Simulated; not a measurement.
# Mn, a composed functional: a self-consistent calculation at fixed positions

Program: an electronic-structure code (development build), plane waves with its own PAW datasets. The system is an isolated atom, molecule or cluster in a periodic box.

## Input

Lengths are in Å, energies in eV and positions fractional. Keys for the starting density, mixing and convergence are left out.

```yaml
crystal:
  lattice:
    - [10.736884, 0.0, 0.0]
    - [0.0, 11.11493, 0.0]
    - [0.0, 0.0, 10.73529]
  atoms:
    - { symbol: Mn, position: [0.5, 0.5, 0.5], spin: 5.0 }
kpoints:
  mp_grid: { grid: [1, 1, 1], shift: [0.0, 0.0, 0.0] }
magnetization:
  spin_polarized: true
scf:
  occupations: { method: gaussian, width: 0.0312 }
hamiltonian:
  pseudopotentials: { kind: paw }
  xc: { exchange: r2scan, correlation: pbe }
basis:
  ecutwfc: 500
```

## Result

- Free energy: -3900.1189 eV per cell, -3900.1189 eV per atom (its zero depends on the PAW datasets)
- Energy extrapolated to zero smearing: -3900.1189 eV per cell
- Valence electrons: 15
- k-points at the start of the run: 1
- Spin: collinear
- Total spin moment of the cell: about 5.0 μB

Electrons near each atom are the smooth valence density's integral over a sphere (radii in Å: Mn 1.40). The spheres may overlap, only waves up to 11 Å⁻¹ are summed, and the values aren't ionic charges. The spin moments are the program's own, from other spheres that don't overlap.

| Atom | Electrons | Spin moment, μB |
|---|---|---|
| Mn 1 | 13.51 | 5.00 |

Long-wave Fourier components of the smooth valence density, as its integral over the cell times exp(-iG·r), in electrons:

| h k l | d, Å | Re | Im |
|---|---|---|---|
| 0 1 0 | 11.115 | -14.4 | 0.00 |
| 1 0 0 | 10.737 | -14.4 | 0.00 |
| 0 0 1 | 10.735 | -14.4 | 0.00 |
| 1 1 0 | 7.722 | 13.9 | 0.00 |
| 1 -1 0 | 7.722 | 13.9 | 0.00 |
| 0 1 1 | 7.722 | 13.9 | 0.00 |
| 0 1 -1 | 7.722 | 13.9 | 0.00 |
| 1 0 1 | 7.592 | 13.8 | 0.00 |
| 1 0 -1 | 7.592 | 13.8 | 0.00 |
| 1 1 1 | 6.269 | -13.4 | 0.00 |
| 1 1 -1 | 6.269 | -13.4 | 0.00 |
| 1 -1 1 | 6.269 | -13.4 | 0.00 |
| 1 -1 -1 | 6.269 | -13.4 | 0.00 |
| 0 2 0 | 5.558 | 13.0 | 0.00 |

This state isn't known to be the ground state.
